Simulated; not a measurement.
# Mg3Au3Gd3, r2SCAN: a self-consistent calculation at fixed positions

Program: an electronic-structure code (development build), plane waves with its own PAW datasets. The cell is strained, with displaced atoms. It was generated, and needn't be a real material.

## Input

Lengths are in Å, energies in eV and positions fractional. Keys for the starting density, mixing and convergence are left out.

```yaml
crystal:
  lattice:
    - [3.826904, 6.521309, -0.062936]
    - [-3.688239, 6.441251, 0.091016]
    - [-0.084011, 0.008847, 4.178242]
  atoms:
    - { symbol: Mg, position: [0.746256, 0.273292, 0.50138] }
    - { symbol: Mg, position: [0.232271, 0.007902, 0.508163] }
    - { symbol: Mg, position: [0.020793, 0.757684, 0.542154] }
    - { symbol: Au, position: [0.001942, 0.987225, 0.025121] }
    - { symbol: Au, position: [0.351209, 0.311211, 0.420893] }
    - { symbol: Au, position: [0.672123, 0.624045, 0.486756] }
    - { symbol: Gd, position: [0.449531, 0.562483, 0.947635] }
    - { symbol: Gd, position: [0.594948, 0.991347, 0.959163] }
    - { symbol: Gd, position: [0.987496, 0.406328, 0.0031] }
kpoints:
  mp_grid: { grid: [3, 3, 4], shift: [0.5, 0.5, 0.0] }
magnetization:
  spin_polarized: false
scf:
  occupations: { method: fermi_dirac }
  lower_state_search: standard
hamiltonian:
  pseudopotentials: { kind: paw }
  xc: r2scan
basis:
  ecutwfc: 500
```

## Result

- Free energy: -73289.7524 eV per cell, -8143.3058 eV per atom (its zero depends on the PAW datasets)
- Energy extrapolated to zero smearing: -73289.5413 eV per cell
- Valence electrons: 141
- k-points at the start of the run: 19
- Spin: not polarised

Electrons near each atom are the smooth valence density's integral over a sphere (radii in Å: Mg 1.40, Au 1.40, Gd 1.40). The spheres may overlap, only waves up to 11 Å⁻¹ are summed, and the values aren't ionic charges.

| Atom | Electrons |
|---|---|
| Mg 1 | 9.29 |
| Mg 2 | 9.03 |
| Mg 3 | 9.03 |
| Au 4 | 18.00 |
| Au 5 | 17.96 |
| Au 6 | 18.10 |
| Gd 7 | 15.93 |
| Gd 8 | 15.83 |
| Gd 9 | 15.88 |

Long-wave Fourier components of the smooth valence density, as the integral over the cell of the density times exp(-iG·r), in electrons:

| h k l | d, Å | Re | Im |
|---|---|---|---|
| 1 0 0 | 6.559 | -3.51 | 5.16 |
| 1 1 0 | 6.480 | 4.37 | -4.69 |
| 0 1 0 | 6.438 | -5.18 | -4.69 |
| 0 0 1 | 4.176 | 1.37 | -0.62 |
| 2 1 0 | 3.780 | 20.8 | -6.47 |
| 1 -1 0 | 3.755 | 22.1 | -4.07 |
| 1 2 0 | 3.710 | 11.6 | 20.5 |
| 1 0 -1 | 3.576 | 14.3 | 4.54 |
| 0 1 1 | 3.564 | 2.75 | 2.74 |
| 1 1 1 | 3.518 | 7.29 | 6.08 |
| 1 1 -1 | 3.502 | 4.16 | -0.73 |
| 1 0 1 | 3.471 | 5.88 | 0.17 |
| 0 1 -1 | 3.445 | 19.6 | 0.31 |
| 2 0 0 | 3.279 | 18.9 | -4.64 |

This state isn't known to be the ground state. Spin polarisation was switched off, and a magnetic state may lie much lower.
